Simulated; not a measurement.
# As8Pa4, r2SCAN: a self-consistent calculation at fixed positions

Program: an electronic-structure code (development build), plane waves with its own PAW datasets. The cell is a known structure type with other elements put in, at an estimated volume, with no exact symmetry. It was generated, and needn't be a real material.

## Input

Lengths are in Å, energies in eV and positions fractional. Keys for the starting density, mixing and convergence are left out.

```yaml
crystal:
  lattice:
    - [7.99918015, 0.16589805, -0.22422589]
    - [0.08294902, 4.0104266, -0.08326785]
    - [-0.22962298, -0.17054391, 7.99142177]
  atoms:
    - { symbol: As, position: [0.999894, 0.467079, 0.326309] }
    - { symbol: As, position: [0.475864, 0.529778, 0.354888] }
    - { symbol: As, position: [0.250959, 0.062676, 0.658224] }
    - { symbol: As, position: [0.738504, 0.017749, 0.690562] }
    - { symbol: As, position: [0.008787, 0.023272, 0.002329] }
    - { symbol: As, position: [0.499986, 0.009077, 0.005091] }
    - { symbol: As, position: [0.244245, 0.526419, 0.011475] }
    - { symbol: As, position: [0.756635, 0.505502, 0.995662] }
    - { symbol: Pa, position: [0.022602, 0.518312, 0.743175] }
    - { symbol: Pa, position: [0.492297, 0.460635, 0.724207] }
    - { symbol: Pa, position: [0.245857, 0.011169, 0.271872] }
    - { symbol: Pa, position: [0.791659, 0.00647, 0.273469] }
kpoints:
  mp_grid: { grid: [3, 5, 3], shift: [0.5, 0.5, 0.5] }
magnetization:
  spin_polarized: false
scf:
  occupations: { method: methfessel_paxton, width: 0.0229 }
  lower_state_search: "off"
hamiltonian:
  pseudopotentials: { kind: paw }
  xc: r2scan
basis:
  ecutwfc: 500
```

## Result

- Free energy: -93555.6460 eV per cell, -7796.3038 eV per atom (its zero depends on the PAW datasets)
- Energy extrapolated to zero smearing: -93555.6459 eV per cell
- Valence electrons: 172
- k-points at the start of the run: 23
- Spin: not polarised

Electrons near each atom are the smooth valence density's integral over a sphere (radii in Å: As 1.40, Pa 1.40). The spheres may overlap, only waves up to 11 Å⁻¹ are summed, and the values aren't ionic charges.

| Atom | Electrons |
|---|---|
| As 1 | 14.62 |
| As 2 | 14.28 |
| As 3 | 14.53 |
| As 4 | 14.31 |
| As 5 | 14.38 |
| As 6 | 14.10 |
| As 7 | 14.34 |
| As 8 | 14.18 |
| Pa 9 | 9.78 |
| Pa 10 | 9.82 |
| Pa 11 | 9.85 |
| Pa 12 | 9.76 |

Long-wave Fourier components of the smooth valence density, as its integral over the cell times exp(-iG·r), in electrons:

| h k l | d, Å | Re | Im |
|---|---|---|---|
| 1 0 0 | 7.985 | 3.14 | -5.42 |
| 0 0 1 | 7.977 | 22.8 | 0.07 |
| 1 0 -1 | 5.807 | 6.78 | 7.88 |
| 1 0 1 | 5.493 | 1.40 | -1.75 |
| 0 1 0 | 4.005 | -0.27 | -7.91 |
| 2 0 0 | 3.992 | 0.25 | 2.69 |
| 0 0 2 | 3.989 | -3.64 | 1.24 |
| 2 0 -1 | 3.652 | -9.24 | 11.7 |
| 1 0 -2 | 3.650 | -0.80 | -3.77 |
| 0 1 -1 | 3.639 | -3.03 | -10.3 |
| 1 1 0 | 3.638 | -1.78 | -0.37 |
| 1 -1 0 | 3.525 | 1.31 | 5.59 |
| 0 1 1 | 3.523 | 6.26 | 16.6 |
| 2 0 1 | 3.494 | 6.61 | -18.4 |

This state isn't known to be the ground state.
